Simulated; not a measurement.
# O2Tl2P2, PBE: a self-consistent calculation at fixed positions

Program: an electronic-structure code (development build), plane waves with its own PAW datasets. The cell is a known structure type with other elements put in, then strained and with its atoms displaced. It was generated, and needn't be a real material.

## Input

Lengths are in Å, energies in eV and positions fractional. Keys for the starting density, mixing and convergence are left out.

```yaml
crystal:
  lattice:
    - [1.98451, 3.631015, -0.017388]
    - [-2.026577, 3.655302, -0.04037]
    - [0.05209, -2.484005, 6.743014]
  atoms:
    - { symbol: O, position: [0.141816, 0.139099, 0.370042] }
    - { symbol: O, position: [0.899103, 0.833206, 0.632375] }
    - { symbol: Tl, position: [0.225082, 0.208624, 0.712609] }
    - { symbol: Tl, position: [0.772194, 0.764633, 0.272961] }
    - { symbol: P, position: [0.399254, 0.377423, 0.107827] }
    - { symbol: P, position: [0.592908, 0.627856, 0.914604] }
kpoints:
  mp_grid: { grid: [5, 5, 3], shift: [0.5, 0.0, 0.0] }
magnetization:
  spin_polarized: false
scf:
  occupations: { method: fermi_dirac }
  lower_state_search: "off"
hamiltonian:
  pseudopotentials: { kind: paw }
  xc: pbe
basis:
  ecutwfc: 420
```

## Result

- Free energy: -25527.0169 eV per cell, -4254.5028 eV per atom (its zero depends on the PAW datasets)
- Energy extrapolated to zero smearing: -25526.9746 eV per cell
- Valence electrons: 48
- k-points at the start of the run: 38
- Spin: not polarised

Electrons near each atom are the smooth valence density's integral over a sphere (radii in Å: O 0.95, Tl 1.40, P 1.39). The spheres may overlap, only waves up to 11 Å⁻¹ are summed, and the values aren't ionic charges.

| Atom | Electrons |
|---|---|
| O 1 | 5.49 |
| O 2 | 5.48 |
| Tl 3 | 11.30 |
| Tl 4 | 11.42 |
| P 5 | 4.46 |
| P 6 | 4.48 |

Long-wave Fourier components of the smooth valence density, as its integral over the cell times exp(-iG·r), in electrons:

| h k l | d, Å | Re | Im |
|---|---|---|---|
| 0 0 1 | 6.723 | -5.34 | -0.59 |
| 1 1 -1 | 3.595 | 4.00 | -0.54 |
| 0 1 0 | 3.468 | 5.09 | 0.76 |
| 1 0 0 | 3.446 | 5.60 | -0.98 |
| 1 1 0 | 3.409 | -15.4 | -1.29 |
| 0 0 2 | 3.361 | -13.5 | -1.49 |
| 0 1 -1 | 3.351 | -14.1 | -0.45 |
| 1 0 -1 | 3.301 | -16.4 | 0.41 |
| 1 1 -2 | 2.975 | 2.05 | -0.19 |
| 1 0 1 | 2.876 | 0.73 | 2.00 |
| 0 1 1 | 2.869 | 0.58 | 1.19 |
| 1 1 1 | 2.682 | 2.52 | 0.92 |
| 0 1 -2 | 2.680 | -3.71 | -0.59 |
| 1 0 -2 | 2.639 | -2.83 | 0.53 |

This state isn't known to be the ground state.
